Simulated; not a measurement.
# C2PtPb2, PBE: a self-consistent calculation at fixed positions

Program: an electronic-structure code (development build), plane waves with its own PAW datasets. The cell is a known structure type with other elements put in, at an estimated volume. It was generated, and needn't be a real material.

## Input

Lengths are in Å, energies in eV and positions fractional. Keys for the starting density, mixing and convergence are left out.

```yaml
crystal:
  lattice:
    - [4.929223, 0.0, 0.0]
    - [-2.464611, 4.268835, 0.0]
    - [0.0, 0.0, 4.796738]
  atoms:
    - { symbol: C, position: [0.0, 0.0, 0.3794] }
    - { symbol: C, position: [0.0, 0.0, 0.6206] }
    - { symbol: Pt, position: [0.0, 0.0, 0.0] }
    - { symbol: Pb, position: [0.3333, 0.6667, 0.2758] }
    - { symbol: Pb, position: [0.6667, 0.3333, 0.7242] }
kpoints:
  mp_grid: { grid: [4, 4, 4], shift: [0.0, 0.0, 0.5] }
magnetization:
  spin_polarized: false
scf:
  occupations: { method: fermi_dirac }
  lower_state_search: "off"
hamiltonian:
  pseudopotentials: { kind: paw }
  xc: pbe
basis:
  ecutwfc: 420
```

## Result

- Free energy: -36834.0705 eV per cell, -7366.8141 eV per atom (its zero depends on the PAW datasets)
- Energy extrapolated to zero smearing: -36834.0487 eV per cell
- Valence electrons: 54
- k-points at the start of the run: 20
- Spin: not polarised

Electrons near each atom are the smooth valence density's integral over a sphere (radii in Å: C 1.06, Pt 1.40, Pb 1.40). The spheres may overlap, only waves up to 11 Å⁻¹ are summed, and the values aren't ionic charges.

| Atom | Electrons |
|---|---|
| C 1 | 4.86 |
| C 2 | 4.86 |
| Pt 3 | 17.68 |
| Pb 4 | 11.88 |
| Pb 5 | 11.88 |

Long-wave Fourier components of the smooth valence density, as its integral over the cell times exp(-iG·r), in electrons:

| h k l | d, Å | Re | Im |
|---|---|---|---|
| 0 0 1 | 4.797 | 6.49 | 0.00 |
| 0 1 0 | 4.269 | 10.2 | 0.00 |
| 1 0 0 | 4.269 | 10.2 | 0.00 |
| 1 -1 0 | 4.269 | 10.2 | 0.00 |
| 0 1 1 | 3.189 | 22.5 | 0.00 |
| 0 1 -1 | 3.189 | -4.44 | 0.00 |
| 1 0 1 | 3.189 | -4.44 | 0.00 |
| 1 0 -1 | 3.189 | 22.5 | 0.00 |
| 1 -1 1 | 3.189 | 22.5 | 0.00 |
| 1 -1 -1 | 3.189 | -4.44 | 0.00 |
| 1 1 0 | 2.465 | 24.3 | 0.00 |
| 1 -2 0 | 2.465 | 24.3 | 0.00 |
| 2 -1 0 | 2.465 | 24.3 | 0.00 |
| 0 0 2 | 2.398 | -1.98 | 0.00 |

This state isn't known to be the ground state.
